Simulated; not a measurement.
# Ni2F4, PBEsol +U: a self-consistent calculation at fixed positions

Program: an electronic-structure code (development build), plane waves with its own PAW datasets. The cell is a known structure type with other elements put in, at an estimated volume. It was generated, and needn't be a real material.

## Input

Lengths are in Å, energies in eV and positions fractional. Keys for the starting density, mixing and convergence are left out.

```yaml
crystal:
  lattice:
    - [4.62257508, 0.0, 0.0]
    - [0.0, 4.62257508, 0.0]
    - [0.0, 0.0, 3.03865748]
  atoms:
    - { symbol: Ni, position: [0.0, 0.0, 0.0], spin: 2.0 }
    - { symbol: Ni, position: [0.5, 0.5, 0.5], spin: -2.0 }
    - { symbol: F, position: [0.304, 0.304, 0.0] }
    - { symbol: F, position: [0.696, 0.696, 0.0] }
    - { symbol: F, position: [0.804, 0.196, 0.5] }
    - { symbol: F, position: [0.196, 0.804, 0.5] }
kpoints:
  mp_grid: { grid: [4, 4, 6], shift: [0.0, 0.0, 0.0] }
magnetization:
  spin_polarized: true
scf:
  occupations: { method: gaussian, width: 0.0427 }
hamiltonian:
  pseudopotentials: { kind: paw }
  xc: pbesol
  hubbard:
    projectors: all-electron-ortho-atomic
    sites: [{ species: Ni, l: d, u_eff: 2.26 }]
basis:
  ecutwfc: 420
```

## Result

- Free energy: -14809.6447 eV per cell, -2468.2741 eV per atom (its zero depends on the PAW datasets)
- Energy extrapolated to zero smearing: -14809.6447 eV per cell
- Valence electrons: 64
- k-points at the start of the run: 28
- Spin: collinear
- Total spin moment of the cell: about 0.0 μB

Electrons near each atom are the smooth valence density's integral over a sphere (radii in Å: Ni 1.38, F 0.96). The spheres may overlap, only waves up to 11 Å⁻¹ are summed, and the values aren't ionic charges. The spin moments are the program's own, from other spheres that don't overlap.

| Atom | Electrons | Spin moment, μB |
|---|---|---|
| Ni 1 | 17.74 | 1.66 |
| Ni 2 | 17.74 | -1.66 |
| F 3 | 6.72 | -0.04 |
| F 4 | 6.72 | -0.04 |
| F 5 | 6.72 | 0.04 |
| F 6 | 6.72 | 0.04 |

Long-wave Fourier components of the smooth valence density, as its integral over the cell times exp(-iG·r), in electrons:

| h k l | d, Å | Re | Im |
|---|---|---|---|
| 1 1 0 | 3.269 | 30.3 | 0.00 |
| 1 -1 0 | 3.269 | 30.3 | 0.00 |
| 0 1 1 | 2.539 | 18.1 | 0.00 |
| 0 1 -1 | 2.539 | 18.1 | 0.00 |
| 1 0 1 | 2.539 | 18.1 | 0.00 |
| 1 0 -1 | 2.539 | 18.1 | 0.00 |
| 0 2 0 | 2.311 | 9.14 | 0.00 |
| 2 0 0 | 2.311 | 9.14 | 0.00 |
| 1 1 1 | 2.225 | -15.7 | 0.00 |
| 1 1 -1 | 2.225 | -15.7 | 0.00 |
| 1 -1 1 | 2.225 | 15.7 | 0.00 |
| 1 -1 -1 | 2.225 | 15.7 | 0.00 |
| 1 2 0 | 2.067 | 9.74 | 0.00 |
| 1 -2 0 | 2.067 | -9.74 | 0.00 |

This state isn't known to be the ground state.
